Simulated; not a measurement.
# K2ScF6Eu, PBEsol +U: a self-consistent calculation at fixed positions

Program: an electronic-structure code (development build), plane waves with its own PAW datasets. The cell is a crystal's, with a point defect. It was generated, and needn't be a real material.

## Input

Lengths are in Å, energies in eV and positions fractional. Keys for the starting density, mixing and convergence are left out.

```yaml
crystal:
  lattice:
    - [0.010174, 4.21123, 4.164067]
    - [4.195615, -0.035537, 4.209778]
    - [4.181102, 4.242428, -0.021024]
  atoms:
    - { symbol: K, position: [0.244154, 0.25039, 0.249003] }
    - { symbol: K, position: [0.749479, 0.748175, 0.73367] }
    - { symbol: Sc, position: [0.999844, 0.004021, 0.988356] }
    - { symbol: F, position: [0.758446, 0.231224, 0.233006] }
    - { symbol: F, position: [0.224599, 0.76504, 0.229021] }
    - { symbol: F, position: [0.220197, 0.765532, 0.776925] }
    - { symbol: F, position: [0.752653, 0.237612, 0.767343] }
    - { symbol: F, position: [0.247372, 0.224601, 0.771677] }
    - { symbol: F, position: [0.75769, 0.784925, 0.230124] }
    - { symbol: Eu, position: [0.495514, 0.51198, 0.49623] }
kpoints:
  mp_grid: { grid: [4, 4, 4], shift: [0.5, 0.0, 0.5] }
magnetization:
  spin_polarized: true
  magnetic_field: 13.54
scf:
  occupations: { method: fermi_dirac, width: 0.0576 }
hamiltonian:
  pseudopotentials: { kind: paw }
  xc: pbesol
  hubbard:
    projectors: all-electron-ortho-atomic
    sites: [{ species: Eu, l: f, u_eff: 2.07 }]
total_charge: -1
basis:
  ecutwfc: 420
```

## Result

- Free energy: -18612.2992 eV per cell, -1861.2299 eV per atom (its zero depends on the PAW datasets)
- Energy extrapolated to zero smearing: -18612.2771 eV per cell
- Valence electrons: 89
- k-points at the start of the run: 32
- Spin: collinear
- Total spin moment of the cell: about 8.0 μB

Electrons near each atom are the smooth valence density's integral over a sphere (radii in Å: K 1.40, Sc 1.40, F 0.96, Eu 1.40). The spheres may overlap, only waves up to 11 Å⁻¹ are summed, and the values aren't ionic charges. The spin moments are the program's own, from other spheres that don't overlap.

| Atom | Electrons | Spin moment, μB |
|---|---|---|
| K 1 | 7.90 | 0.03 |
| K 2 | 7.90 | 0.03 |
| Sc 3 | 11.00 | 0.29 |
| F 4 | 6.76 | 0.00 |
| F 5 | 6.76 | 0.00 |
| F 6 | 6.79 | 0.00 |
| F 7 | 6.76 | 0.00 |
| F 8 | 6.77 | 0.00 |
| F 9 | 6.78 | 0.00 |
| Eu 10 | 15.29 | 6.61 |

Eigenvalues of the Hubbard occupation matrices (spin up; spin down):

- Eu 10 4f: 0.98 0.99 0.99 0.99 0.99 0.99 0.99; 0.00 0.00 0.00 0.00 0.01 0.01 0.01

Long-wave Fourier components of the smooth valence density, as its integral over the cell times exp(-iG·r), in electrons:

| h k l | d, Å | Re | Im |
|---|---|---|---|
| 0 1 0 | 4.896 | 0.04 | 0.71 |
| 0 0 1 | 4.873 | -0.50 | 0.21 |
| 1 1 1 | 4.842 | 0.08 | 0.89 |
| 1 0 0 | 4.826 | -1.43 | -0.17 |
| 1 0 1 | 4.244 | 20.4 | -0.54 |
| 1 1 0 | 4.197 | 20.3 | 1.20 |
| 0 1 1 | 4.183 | 20.4 | -1.16 |
| 0 1 -1 | 3.008 | 16.1 | -1.20 |
| 1 -1 0 | 2.981 | 15.5 | 0.03 |
| 1 1 2 | 2.978 | 15.8 | 0.40 |
| 1 2 1 | 2.972 | 15.9 | 0.98 |
| 2 1 1 | 2.961 | 15.4 | 1.75 |
| 1 0 -1 | 2.954 | 15.6 | -1.02 |
| 1 -1 1 | 2.567 | -2.24 | -0.76 |

This state isn't known to be the ground state.
